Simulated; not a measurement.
# S8Sb2Cu6, PBE: a self-consistent calculation at fixed positions

Program: an electronic-structure code (development build), plane waves with its own PAW datasets. The cell matches entry 8104122 of the Crystallography Open Database, at 1.019 times its volume per atom.

## Input

Lengths are in Å, energies in eV and positions fractional. Keys for the starting density, mixing and convergence are left out.

```yaml
crystal:
  lattice:
    - [-5.42436188, 5.42436188, 10.82970715]
    - [2.71218094, -2.71218094, 5.41485357]
    - [2.71218094, 2.71218094, -5.41485357]
  atoms:
    - { symbol: S, position: [0.308425, 0.61685, 0.49154] }
    - { symbol: S, position: [0.808425, 0.61685, 0.49154] }
    - { symbol: S, position: [0.191575, 0.87469, 0.0] }
    - { symbol: S, position: [0.691575, 0.87469, 0.0] }
    - { symbol: S, position: [0.062655, 0.12531, 0.50846] }
    - { symbol: S, position: [0.562655, 0.12531, 0.50846] }
    - { symbol: S, position: [0.437345, 0.38315, 0.0] }
    - { symbol: S, position: [0.937345, 0.38315, 0.0] }
    - { symbol: Sb, position: [0.0, 0.0, 0.0] }
    - { symbol: Sb, position: [0.5, 0.0, 0.0] }
    - { symbol: Cu, position: [0.125, 0.75, 0.5] }
    - { symbol: Cu, position: [0.625, 0.75, 0.5] }
    - { symbol: Cu, position: [0.375, 0.25, 0.5] }
    - { symbol: Cu, position: [0.875, 0.25, 0.5] }
    - { symbol: Cu, position: [0.25, 0.5, 0.0] }
    - { symbol: Cu, position: [0.75, 0.5, 0.0] }
kpoints:
  mp_grid: { grid: [2, 4, 5], shift: [0.0, 0.5, 0.0] }
magnetization:
  spin_polarized: true
scf:
  occupations: { method: fermi_dirac }
hamiltonian:
  pseudopotentials: { kind: paw }
  xc: pbe
basis:
  ecutwfc: 420
```

## Result

- Free energy: -59940.0111 eV per cell, -3746.2507 eV per atom (its zero depends on the PAW datasets)
- Energy extrapolated to zero smearing: -59939.9753 eV per cell
- Valence electrons: 192
- k-points at the start of the run: 20
- Spin: collinear, with every site's spin moment under 0.01 μB

Electrons near each atom are the smooth valence density's integral over a sphere (radii in Å: S 1.32, Sb 1.40, Cu 1.40). The spheres may overlap, only waves up to 11 Å⁻¹ are summed, and the values aren't ionic charges.

| Atom | Electrons |
|---|---|
| S 1 | 5.44 |
| S 2 | 5.44 |
| S 3 | 5.44 |
| S 4 | 5.44 |
| S 5 | 5.44 |
| S 6 | 5.44 |
| S 7 | 5.44 |
| S 8 | 5.44 |
| Sb 9 | 13.23 |
| Sb 10 | 13.23 |
| Cu 11 | 18.70 |
| Cu 12 | 18.70 |
| Cu 13 | 18.70 |
| Cu 14 | 18.70 |
| Cu 15 | 18.61 |
| Cu 16 | 18.61 |

Long-wave Fourier components of the smooth valence density, as its integral over the cell times exp(-iG·r), in electrons:

| h k l | d, Å | Re | Im |
|---|---|---|---|
| 2 1 -1 | 5.415 | -12.0 | 0.00 |
| 2 0 0 | 4.850 | -11.2 | 0.00 |
| 2 0 -1 | 4.850 | -11.2 | 0.00 |
| 0 1 0 | 4.850 | -11.2 | 0.00 |
| 0 1 -1 | 4.850 | -11.2 | 0.00 |
| 0 0 1 | 3.836 | -11.3 | 0.00 |
| 2 -1 0 | 3.836 | -11.3 | 0.00 |
| 2 1 0 | 3.130 | 107 | -22.4 |
| 4 0 -1 | 3.130 | 107 | 22.4 |
| 2 1 -2 | 3.130 | 107 | -22.4 |
| 0 2 -1 | 3.130 | 107 | 22.4 |
| 4 1 -1 | 3.005 | -11.4 | 0.00 |
| 2 2 -1 | 3.005 | -11.4 | 0.00 |
| 4 1 -2 | 3.005 | -11.4 | 0.00 |

This state isn't known to be the ground state.
